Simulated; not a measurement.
# Zn2W2O8, r2SCAN: a self-consistent calculation at fixed positions

Program: an electronic-structure code (development build), plane waves with its own PAW datasets. The cell matches entry 1567216 of the Crystallography Open Database, at 1.000 times its volume per atom.

## Input

Lengths are in Å, energies in eV and positions fractional. Keys for the starting density, mixing and convergence are left out.

```yaml
crystal:
  lattice:
    - [4.69482, 0.0, 0.0]
    - [0.0, 5.72249, 0.0]
    - [-0.05441, 0.0, 4.92855]
  atoms:
    - { symbol: Zn, position: [0.5, 0.68733, 0.25] }
    - { symbol: Zn, position: [0.5, 0.31267, 0.75] }
    - { symbol: W, position: [0.0, 0.18063, 0.25] }
    - { symbol: W, position: [0.0, 0.81937, 0.75] }
    - { symbol: O, position: [0.24389, 0.35643, 0.38851] }
    - { symbol: O, position: [0.75611, 0.35643, 0.11149] }
    - { symbol: O, position: [0.75611, 0.64357, 0.61149] }
    - { symbol: O, position: [0.24389, 0.64357, 0.88851] }
    - { symbol: O, position: [0.1995, 0.89387, 0.47628] }
    - { symbol: O, position: [0.8005, 0.89387, 0.02372] }
    - { symbol: O, position: [0.8005, 0.10613, 0.52372] }
    - { symbol: O, position: [0.1995, 0.10613, 0.97628] }
kpoints:
  mp_grid: { grid: [4, 3, 4], shift: [0.0, 0.5, 0.0] }
magnetization:
  spin_polarized: false
scf:
  occupations: { method: gaussian, width: 0.0255 }
  lower_state_search: "off"
hamiltonian:
  pseudopotentials: { kind: paw }
  xc: r2scan
basis:
  ecutwfc: 500
```

## Result

- Free energy: -31994.0420 eV per cell, -2666.1702 eV per atom (its zero depends on the PAW datasets)
- Energy extrapolated to zero smearing: -31994.0420 eV per cell
- Valence electrons: 100
- k-points at the start of the run: 20
- Spin: not polarised

Electrons near each atom are the smooth valence density's integral over a sphere (radii in Å: Zn 1.40, W 1.40, O 0.95). The spheres may overlap, only waves up to 11 Å⁻¹ are summed, and the values aren't ionic charges.

| Atom | Electrons |
|---|---|
| Zn 1 | 11.01 |
| Zn 2 | 11.01 |
| W 3 | 15.51 |
| W 4 | 15.51 |
| O 5 | 5.96 |
| O 6 | 5.96 |
| O 7 | 5.96 |
| O 8 | 5.96 |
| O 9 | 6.01 |
| O 10 | 6.01 |
| O 11 | 6.01 |
| O 12 | 6.01 |

Long-wave Fourier components of the smooth valence density, as its integral over the cell times exp(-iG·r), in electrons:

| h k l | d, Å | Re | Im |
|---|---|---|---|
| 0 1 0 | 5.723 | 5.11 | 0.00 |
| 1 0 0 | 4.694 | 7.93 | 0.00 |
| 0 1 1 | 3.734 | -7.20 | 0.00 |
| 0 1 -1 | 3.734 | 7.20 | 0.00 |
| 1 1 0 | 3.630 | 18.5 | 0.00 |
| 1 -1 0 | 3.630 | 18.5 | 0.00 |
| 1 1 -1 | 2.934 | 28.0 | 0.00 |
| 1 -1 -1 | 2.934 | -28.0 | 0.00 |
| 1 1 1 | 2.911 | -27.3 | 0.00 |
| 1 -1 1 | 2.911 | 27.3 | 0.00 |
| 0 2 0 | 2.861 | -20.4 | 0.00 |
| 0 2 1 | 2.474 | -7.37 | 0.00 |
| 0 2 -1 | 2.474 | 7.37 | 0.00 |
| 0 0 2 | 2.464 | -8.63 | 0.00 |

This state isn't known to be the ground state.
